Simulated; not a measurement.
# NbH, a composed functional: a self-consistent calculation at fixed positions

Program: an electronic-structure code (development build), plane waves with its own PAW datasets. The cell is a known structure type with other elements put in, then strained and with its atoms displaced. It was generated, and needn't be a real material.

## Input

Lengths are in Å, energies in eV and positions fractional. Keys for the starting density, mixing and convergence are left out.

```yaml
crystal:
  lattice:
    - [-0.005293, 2.025619, 2.019972]
    - [2.020728, -0.007429, 2.022109]
    - [2.012782, 2.019809, 0.000517]
  atoms:
    - { symbol: Nb, position: [0.977546, 0.033636, 0.006732] }
    - { symbol: H, position: [0.514277, 0.490253, 0.467026] }
kpoints:
  mp_grid: { grid: [5, 5, 5], shift: [0, 0, 0] }
magnetization:
  spin_polarized: false
scf:
  occupations: { method: cold, width: 0.1256 }
hamiltonian:
  pseudopotentials: { kind: paw }
  xc:
    exchange: pbe
    correlation: pbe
    exx: { coeff: 0.101, omega: 0.315 }
basis:
  ecutwfc: 420
```

## Result

The hybrid ran on the mesh above. Its free energy and density were then corrected to a 8×8×8 mesh, by adding the change that a PBE run showed between the two meshes.

- Free energy: -4568.6633 eV per cell, -2284.3317 eV per atom (its zero depends on the PAW datasets)
- Valence electrons: 14
- k-points at the start of the run: 63
- Spin: not polarised

Electrons near each atom are the smooth valence density's integral over a sphere (radii in Å: Nb 1.40, H 0.66). The spheres may overlap, only waves up to 11 Å⁻¹ are summed, and the values aren't ionic charges.

| Atom | Electrons |
|---|---|
| Nb 1 | 12.01 |
| H 2 | 0.79 |

Long-wave Fourier components of the smooth valence density, as its integral over the cell times exp(-iG·r), in electrons:

| h k l | d, Å | Re | Im |
|---|---|---|---|
| 0 1 0 | 2.342 | 4.28 | -1.08 |
| 1 0 0 | 2.338 | 4.33 | 0.75 |
| 1 1 1 | 2.330 | 4.33 | -0.66 |
| 0 0 1 | 2.329 | 4.36 | -0.33 |
| 1 0 1 | 2.026 | 4.15 | 0.42 |
| 1 1 0 | 2.021 | 4.14 | -0.27 |
| 0 1 1 | 2.019 | 4.01 | -0.79 |
| 1 -1 0 | 1.435 | 1.72 | 0.50 |
| 0 1 -1 | 1.431 | 1.79 | -0.30 |
| 2 1 1 | 1.430 | 1.80 | 0.07 |
| 1 2 1 | 1.429 | 1.71 | -0.43 |
| 1 0 -1 | 1.427 | 1.75 | 0.20 |
| 1 1 2 | 1.426 | 1.74 | -0.14 |
| 1 -1 1 | 1.224 | 0.48 | 0.20 |

This state isn't known to be the ground state.
